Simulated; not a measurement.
# O8Mg2Na4Si2TlPb3, PBE: a self-consistent calculation at fixed positions

Program: an electronic-structure code (development build), plane waves with its own PAW datasets. The cell is a stack of two films. It was generated, and needn't be a real material.

## Input

Lengths are in Å, energies in eV and positions fractional. Keys for the starting density, mixing and convergence are left out.

```yaml
crystal:
  lattice:
    - [5.168489, -0.005115, 0.06875]
    - [0.005229, -5.169253, -0.060739]
    - [0.174288, 0.150641, 13.159374]
  atoms:
    - { symbol: O, position: [0.344977, 0.827467, 0.356486] }
    - { symbol: O, position: [0.810067, 0.603737, 0.04236] }
    - { symbol: O, position: [0.203029, 0.9109, 0.096469] }
    - { symbol: O, position: [0.710093, 0.512024, 0.387352] }
    - { symbol: Mg, position: [0.873662, 0.389361, 0.514973] }
    - { symbol: Mg, position: [0.406934, 0.995983, 0.222403] }
    - { symbol: O, position: [0.249941, 0.426328, 0.485881] }
    - { symbol: O, position: [0.741027, 0.976415, 0.186928] }
    - { symbol: O, position: [0.290905, 0.366999, 0.264675] }
    - { symbol: O, position: [0.820769, 0.026312, 0.547823] }
    - { symbol: Na, position: [0.869996, 0.403873, 0.216062] }
    - { symbol: Na, position: [0.384828, 0.025322, 0.524264] }
    - { symbol: Na, position: [0.863306, 0.866019, 0.365882] }
    - { symbol: Na, position: [0.381708, 0.523849, 0.057756] }
    - { symbol: Si, position: [0.905275, 0.862499, 0.070659] }
    - { symbol: Si, position: [0.383977, 0.473412, 0.361717] }
    - { symbol: Tl, position: [0.141225, 0.286543, 0.89979] }
    - { symbol: Pb, position: [0.691286, 0.270704, 0.73277] }
    - { symbol: Pb, position: [0.144419, 0.77444, 0.724441] }
    - { symbol: Pb, position: [0.654335, 0.766045, 0.895986] }
kpoints:
  mp_grid: { grid: [4, 4, 2], shift: [0.5, 0.0, 0.5] }
magnetization:
  spin_polarized: false
scf:
  occupations: { method: fermi_dirac }
  lower_state_search: "off"
hamiltonian:
  pseudopotentials: { kind: paw }
  xc: pbe
basis:
  ecutwfc: 420
```

## Result

- Free energy: -62776.9394 eV per cell, -3138.8470 eV per atom (its zero depends on the PAW datasets)
- Energy extrapolated to zero smearing: -62776.8873 eV per cell
- Valence electrons: 167
- k-points at the start of the run: 16
- Spin: not polarised

Electrons near each atom are the smooth valence density's integral over a sphere (radii in Å: O 0.95, Mg 1.40, Na 1.40, Si 1.40, Tl 1.40, Pb 1.40). The spheres may overlap, only waves up to 11 Å⁻¹ are summed, and the values aren't ionic charges.

| Atom | Electrons |
|---|---|
| O 1 | 5.70 |
| O 2 | 5.94 |
| O 3 | 5.82 |
| O 4 | 5.78 |
| Mg 5 | 9.47 |
| Mg 6 | 10.00 |
| O 7 | 5.71 |
| O 8 | 5.76 |
| O 9 | 5.94 |
| O 10 | 5.52 |
| Na 11 | 8.36 |
| Na 12 | 8.41 |
| Na 13 | 8.51 |
| Na 14 | 8.46 |
| Si 15 | 6.56 |
| Si 16 | 6.45 |
| Tl 17 | 11.26 |
| Pb 18 | 11.94 |
| Pb 19 | 11.90 |
| Pb 20 | 12.06 |

Long-wave Fourier components of the smooth valence density, as its integral over the cell times exp(-iG·r), in electrons:

| h k l | d, Å | Re | Im |
|---|---|---|---|
| 0 0 1 | 13.153 | -1.90 | -11.5 |
| 0 0 2 | 6.577 | -1.84 | 6.47 |
| 0 1 0 | 5.168 | -1.07 | 3.50 |
| 1 0 0 | 5.167 | 0.78 | 5.29 |
| 1 0 1 | 4.853 | -5.76 | 3.69 |
| 0 1 -1 | 4.849 | -10.1 | 12.3 |
| 0 1 1 | 4.773 | -0.96 | 9.60 |
| 1 0 -1 | 4.766 | 0.76 | -10.4 |
| 0 0 3 | 4.384 | -12.1 | -1.43 |
| 1 0 2 | 4.117 | -0.26 | -3.07 |
| 0 1 -2 | 4.110 | -4.34 | 10.1 |
| 0 1 2 | 4.019 | -16.2 | -6.69 |
| 1 0 -2 | 4.012 | 5.33 | 1.23 |
| 1 1 0 | 3.659 | -7.18 | -8.20 |

This state isn't known to be the ground state.
